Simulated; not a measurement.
# SNi2B2, r2SCAN +U with spin-orbit coupling: a self-consistent calculation at fixed positions

Program: an electronic-structure code (development build), plane waves with its own PAW datasets. The cell is a known structure type with other elements put in, at an estimated volume. It was generated, and needn't be a real material.

## Input

Lengths are in Å, energies in eV and positions fractional. Keys for the starting density, mixing and convergence are left out.

```yaml
crystal:
  lattice:
    - [0.0, 3.549034, 0.0]
    - [3.549034, 0.0, 0.0]
    - [1.774517, 1.774517, -4.221884]
  atoms:
    - { symbol: S, position: [0.0, 0.0, 0.0] }
    - { symbol: Ni, position: [0.75, 0.25, 0.5], spin: 2, spin_axis: [0.0, 1.0, 0.0] }
    - { symbol: Ni, position: [0.25, 0.75, 0.5], spin: 2, spin_axis: [0.0, 1.0, 0.0] }
    - { symbol: B, position: [0.371, 0.371, 0.258] }
    - { symbol: B, position: [0.629, 0.629, 0.742] }
kpoints:
  mp_grid: { grid: [6, 6, 4], shift: [0.5, 0.5, 0.0] }
magnetization:
  noncollinear: true
  spin_orbit: true
scf:
  occupations: { method: fermi_dirac, width: 0.0332 }
hamiltonian:
  pseudopotentials: { kind: paw_fr }
  xc: r2scan
  hubbard:
    projectors: all-electron-ortho-atomic
    sites: [{ species: Ni, l: d, u_eff: 1.52 }]
basis:
  ecutwfc: 500
```

## Result

- Free energy: -12901.6086 eV per cell, -2580.3217 eV per atom (its zero depends on the PAW datasets)
- Energy extrapolated to zero smearing: -12901.6047 eV per cell
- Valence electrons: 48
- k-points at the start of the run: 72
- Spin: spinor wavefunctions
- Total spin moment of the cell: about (0.0, 0.4, 0.0) μB

Electrons near each atom are the smooth valence density's integral over a sphere (radii in Å: S 1.32, Ni 1.38, B 1.15). The spheres may overlap, only waves up to 11 Å⁻¹ are summed, and the values aren't ionic charges. The spin moments are the program's own, under a smooth weight round each atom that overlaps its neighbours', so an atom can show some of a neighbour's spin and they needn't add up to the total.

| Atom | Electrons | Spin moment (x, y, z), μB |
|---|---|---|
| S 1 | 5.04 | 0.00, 0.12, 0.00 |
| Ni 2 | 18.31 | 0.00, 0.03, 0.00 |
| Ni 3 | 18.31 | 0.00, 0.03, 0.00 |
| B 4 | 2.74 | 0.00, 0.08, 0.00 |
| B 5 | 2.74 | 0.00, 0.08, 0.00 |

Eigenvalues of the Hubbard occupation matrices (spin and orbital together):

- Ni 2 3d: 0.85 0.85 0.86 0.86 0.87 0.87 0.87 0.88 0.93 0.94
- Ni 3 3d: 0.85 0.85 0.86 0.86 0.87 0.87 0.87 0.88 0.93 0.94

Long-wave Fourier components of the smooth valence density, as its integral over the cell times exp(-iG·r), in electrons:

| h k l | d, Å | Re | Im |
|---|---|---|---|
| 0 0 1 | 4.222 | -27.2 | 0.00 |
| 0 1 0 | 3.272 | 0.82 | 0.00 |
| 1 0 0 | 3.272 | 0.82 | 0.00 |
| 0 1 1 | 3.272 | 0.82 | 0.00 |
| 1 0 1 | 3.272 | 0.82 | 0.00 |
| 1 1 1 | 2.510 | -21.2 | 0.00 |
| 1 -1 0 | 2.510 | -21.2 | 0.00 |
| 0 1 2 | 2.205 | 2.20 | 0.00 |
| 0 1 -1 | 2.205 | 2.20 | 0.00 |
| 1 0 2 | 2.205 | 2.20 | 0.00 |
| 1 0 -1 | 2.205 | 2.20 | 0.00 |
| 1 1 0 | 2.157 | 23.2 | 0.00 |
| 1 1 2 | 2.157 | 23.3 | 0.00 |
| 1 -1 1 | 2.157 | 23.2 | 0.00 |

This state isn't known to be the ground state.
